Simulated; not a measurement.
# Ge4Se4, r2SCAN: a self-consistent calculation at fixed positions

Program: an electronic-structure code (development build), plane waves with its own PAW datasets. The cell matches entry 9008783 of the Crystallography Open Database, at 0.999 times its volume per atom.

## Input

Lengths are in Å, energies in eV and positions fractional. Keys for the starting density, mixing and convergence are left out.

```yaml
crystal:
  lattice:
    - [4.398225, 0.0, 0.0]
    - [0.0, 10.815634, 0.0]
    - [0.0, 0.0, 3.848446]
  atoms:
    - { symbol: Ge, position: [0.111, 0.121, 0.25] }
    - { symbol: Ge, position: [0.889, 0.879, 0.75] }
    - { symbol: Ge, position: [0.611, 0.379, 0.75] }
    - { symbol: Ge, position: [0.389, 0.621, 0.25] }
    - { symbol: Se, position: [0.5, 0.854, 0.25] }
    - { symbol: Se, position: [0.5, 0.146, 0.75] }
    - { symbol: Se, position: [0.0, 0.646, 0.75] }
    - { symbol: Se, position: [0.0, 0.354, 0.25] }
kpoints:
  mp_grid: { grid: [4, 2, 5], shift: [0.0, 0.0, 0.0] }
magnetization:
  spin_polarized: false
scf:
  occupations: { method: fermi_dirac, width: 0.0431 }
  lower_state_search: "off"
hamiltonian:
  pseudopotentials: { kind: paw }
  xc: r2scan
basis:
  ecutwfc: 500
```

## Result

- Free energy: -39125.6261 eV per cell, -4890.7033 eV per atom (its zero depends on the PAW datasets)
- Energy extrapolated to zero smearing: -39125.6261 eV per cell
- Valence electrons: 120
- k-points at the start of the run: 18
- Spin: not polarised

Electrons near each atom are the smooth valence density's integral over a sphere (radii in Å: Ge 1.40, Se 1.40). The spheres may overlap, only waves up to 11 Å⁻¹ are summed, and the values aren't ionic charges.

| Atom | Electrons |
|---|---|
| Ge 1 | 12.64 |
| Ge 2 | 12.64 |
| Ge 3 | 12.64 |
| Ge 4 | 12.64 |
| Se 5 | 15.09 |
| Se 6 | 15.09 |
| Se 7 | 15.09 |
| Se 8 | 15.09 |

Long-wave Fourier components of the smooth valence density, as its integral over the cell times exp(-iG·r), in electrons:

| h k l | d, Å | Re | Im |
|---|---|---|---|
| 0 2 0 | 5.408 | -12.0 | 0.00 |
| 1 1 0 | 4.074 | -6.34 | 0.00 |
| 1 -1 0 | 4.074 | -6.34 | 0.00 |
| 1 2 0 | 3.412 | -26.2 | 0.00 |
| 1 -2 0 | 3.412 | 26.2 | 0.00 |
| 0 2 1 | 3.135 | 3.96 | 0.00 |
| 0 2 -1 | 3.135 | -3.96 | 0.00 |
| 1 0 1 | 2.896 | -24.0 | 0.00 |
| 1 0 -1 | 2.896 | 24.0 | 0.00 |
| 1 1 1 | 2.798 | -52.6 | 0.00 |
| 1 1 -1 | 2.798 | 52.6 | 0.00 |
| 1 -1 1 | 2.798 | 52.6 | 0.00 |
| 1 -1 -1 | 2.798 | -52.6 | 0.00 |
| 1 3 0 | 2.788 | 20.1 | 0.00 |

This state isn't known to be the ground state.
